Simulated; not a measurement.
# S8Cu2Cs2Nd4, a composed functional: a self-consistent calculation at fixed positions

Program: an electronic-structure code (development build), plane waves with its own PAW datasets. The cell is a known structure type with other elements put in, at an estimated volume. It was generated, and needn't be a real material.

## Input

Lengths are in Å, energies in eV and positions fractional. Keys for the starting density, mixing and convergence are left out.

```yaml
crystal:
  lattice:
    - [4.114819, 0.0, 0.0]
    - [2.057409, -6.968836, 0.0]
    - [0.0, 0.0, -14.122539]
  atoms:
    - { symbol: S, position: [0.43118, 0.13764, 0.75] }
    - { symbol: S, position: [0.56882, 0.86236, 0.25] }
    - { symbol: S, position: [0.0, 0.0, 0.0] }
    - { symbol: S, position: [0.0, 0.0, 0.5] }
    - { symbol: S, position: [0.26365, 0.4727, 0.38627] }
    - { symbol: S, position: [0.73635, 0.5273, 0.88627] }
    - { symbol: S, position: [0.73635, 0.5273, 0.61373] }
    - { symbol: S, position: [0.26365, 0.4727, 0.11373] }
    - { symbol: Cu, position: [0.83757, 0.32486, 0.75] }
    - { symbol: Cu, position: [0.16243, 0.67514, 0.25] }
    - { symbol: Cs, position: [0.10787, 0.78426, 0.75] }
    - { symbol: Cs, position: [0.89213, 0.21574, 0.25] }
    - { symbol: Nd, position: [0.36572, 0.26856, 0.93756] }
    - { symbol: Nd, position: [0.63428, 0.73144, 0.43756] }
    - { symbol: Nd, position: [0.63428, 0.73144, 0.06244] }
    - { symbol: Nd, position: [0.36572, 0.26856, 0.56244] }
kpoints:
  mp_grid: { grid: [5, 3, 2], shift: [0.5, 0.5, 0.5] }
magnetization:
  spin_polarized: false
scf:
  occupations: { method: fermi_dirac }
  lower_state_search: "off"
hamiltonian:
  pseudopotentials: { kind: paw }
  xc: { exchange: { rpbe: 0.3, b88: 0.7 }, correlation: vwn5 }
basis:
  ecutwfc: 420
```

## Result

- Free energy: -61924.9125 eV per cell, -3870.3070 eV per atom (its zero depends on the PAW datasets)
- Energy extrapolated to zero smearing: -61923.9457 eV per cell
- Valence electrons: 160
- k-points at the start of the run: 8
- Spin: not polarised

Electrons near each atom are the smooth valence density's integral over a sphere (radii in Å: S 1.32, Cu 1.40, Cs 1.40, Nd 1.40). The spheres may overlap, only waves up to 11 Å⁻¹ are summed, and the values aren't ionic charges.

| Atom | Electrons |
|---|---|
| S 1 | 5.46 |
| S 2 | 5.46 |
| S 3 | 5.39 |
| S 4 | 5.39 |
| S 5 | 5.47 |
| S 6 | 5.47 |
| S 7 | 5.47 |
| S 8 | 5.47 |
| Cu 9 | 18.56 |
| Cu 10 | 18.56 |
| Cs 11 | 6.78 |
| Cs 12 | 6.78 |
| Nd 13 | 11.50 |
| Nd 14 | 11.50 |
| Nd 15 | 11.50 |
| Nd 16 | 11.50 |

Long-wave Fourier components of the smooth valence density, as its integral over the cell times exp(-iG·r), in electrons:

| h k l | d, Å | Re | Im |
|---|---|---|---|
| 0 0 2 | 7.061 | -13.9 | 0.00 |
| 0 1 0 | 6.969 | -22.1 | 0.00 |
| 0 1 1 | 6.249 | 40.9 | 0.00 |
| 0 1 -1 | 6.249 | -40.9 | 0.00 |
| 0 1 2 | 4.960 | 10.2 | 0.00 |
| 0 1 -2 | 4.960 | 10.2 | 0.00 |
| 1 0 0 | 3.946 | 0.63 | 0.00 |
| 1 1 0 | 3.946 | 0.64 | 0.00 |
| 0 1 3 | 3.901 | 3.81 | 0.00 |
| 0 1 -3 | 3.901 | -3.81 | 0.00 |
| 1 0 1 | 3.801 | -18.6 | 0.00 |
| 1 0 -1 | 3.801 | 18.6 | 0.00 |
| 1 1 1 | 3.801 | 18.6 | 0.00 |
| 1 1 -1 | 3.801 | -18.6 | 0.00 |

This state isn't known to be the ground state.
